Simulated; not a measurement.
# SrO6Si2Cu, RPBE +U: a self-consistent calculation at fixed positions

Program: an electronic-structure code (development build), plane waves with its own PAW datasets. The cell is a known structure type with other elements put in, at an estimated volume. It was generated, and needn't be a real material.

## Input

Lengths are in Å, energies in eV and positions fractional. Keys for the starting density, mixing and convergence are left out.

```yaml
crystal:
  lattice:
    - [2.535338, 4.391332, 0.0]
    - [-2.535338, 4.391332, 0.0]
    - [-2.535338, 1.463774, 5.736021]
  atoms:
    - { symbol: Sr, position: [0.0, 0.0, 0.0] }
    - { symbol: O, position: [0.46, 0.213, 0.738] }
    - { symbol: O, position: [0.327, 0.722, 0.738] }
    - { symbol: O, position: [0.951, 0.589, 0.738] }
    - { symbol: O, position: [0.54, 0.787, 0.262] }
    - { symbol: O, position: [0.673, 0.278, 0.262] }
    - { symbol: O, position: [0.049, 0.411, 0.262] }
    - { symbol: Si, position: [0.262, 0.476, 0.786] }
    - { symbol: Si, position: [0.738, 0.524, 0.214] }
    - { symbol: Cu, position: [0.5, 0.0, 0.5] }
kpoints:
  mp_grid: { grid: [4, 5, 3], shift: [0.5, 0.5, 0.0] }
magnetization:
  spin_polarized: true
scf:
  occupations: { method: fermi_dirac }
hamiltonian:
  pseudopotentials: { kind: paw }
  xc: rpbe
  hubbard:
    projectors: all-electron-ortho-atomic
    sites: [{ species: Cu, l: d, u_eff: 2.86 }]
    double_counting: amf
basis:
  ecutwfc: 420
```

## Result

- Free energy: -14868.2707 eV per cell, -1486.8271 eV per atom (its zero depends on the PAW datasets)
- Energy extrapolated to zero smearing: -14868.2698 eV per cell
- Valence electrons: 73
- k-points at the start of the run: 30
- Spin: collinear
- Total spin moment of the cell: about 1.0 μB

Electrons near each atom are the smooth valence density's integral over a sphere (radii in Å: Sr 1.40, O 0.95, Si 1.40, Cu 1.40). The spheres may overlap, only waves up to 11 Å⁻¹ are summed, and the values aren't ionic charges. The spin moments are the program's own, from other spheres that don't overlap.

| Atom | Electrons | Spin moment, μB |
|---|---|---|
| Sr 1 | 8.02 | 0.00 |
| O 2 | 6.04 | 0.03 |
| O 3 | 6.05 | 0.01 |
| O 4 | 6.05 | 0.01 |
| O 5 | 6.04 | 0.03 |
| O 6 | 6.05 | 0.01 |
| O 7 | 6.05 | 0.01 |
| Si 8 | 10.62 | 0.00 |
| Si 9 | 10.62 | 0.00 |
| Cu 10 | 18.13 | 0.83 |

Eigenvalues of the Hubbard occupation matrices (spin up; spin down):

- Cu 10 3d: 0.99 0.99 0.99 1.00 1.00; 0.19 0.99 0.99 1.00 1.00

Long-wave Fourier components of the smooth valence density, as its integral over the cell times exp(-iG·r), in electrons:

| h k l | d, Å | Re | Im |
|---|---|---|---|
| 0 0 1 | 5.736 | -11.1 | 0.00 |
| 1 1 0 | 4.255 | -15.2 | 0.00 |
| 0 1 1 | 4.255 | -15.2 | 0.00 |
| 1 0 0 | 4.255 | -15.1 | 0.00 |
| 1 1 1 | 3.911 | 10.2 | 0.00 |
| 0 1 0 | 3.911 | 10.1 | 0.00 |
| 1 0 -1 | 3.911 | 10.2 | 0.00 |
| 0 1 2 | 3.073 | 29.5 | 0.00 |
| 1 0 1 | 3.073 | 29.5 | 0.00 |
| 1 1 -1 | 3.073 | 29.4 | 0.00 |
| 0 0 2 | 2.868 | -10.1 | 0.00 |
| 0 1 -1 | 2.709 | -4.81 | 0.00 |
| 1 0 -2 | 2.709 | -4.87 | 0.00 |
| 1 1 2 | 2.709 | -4.88 | 0.00 |

This state isn't known to be the ground state.
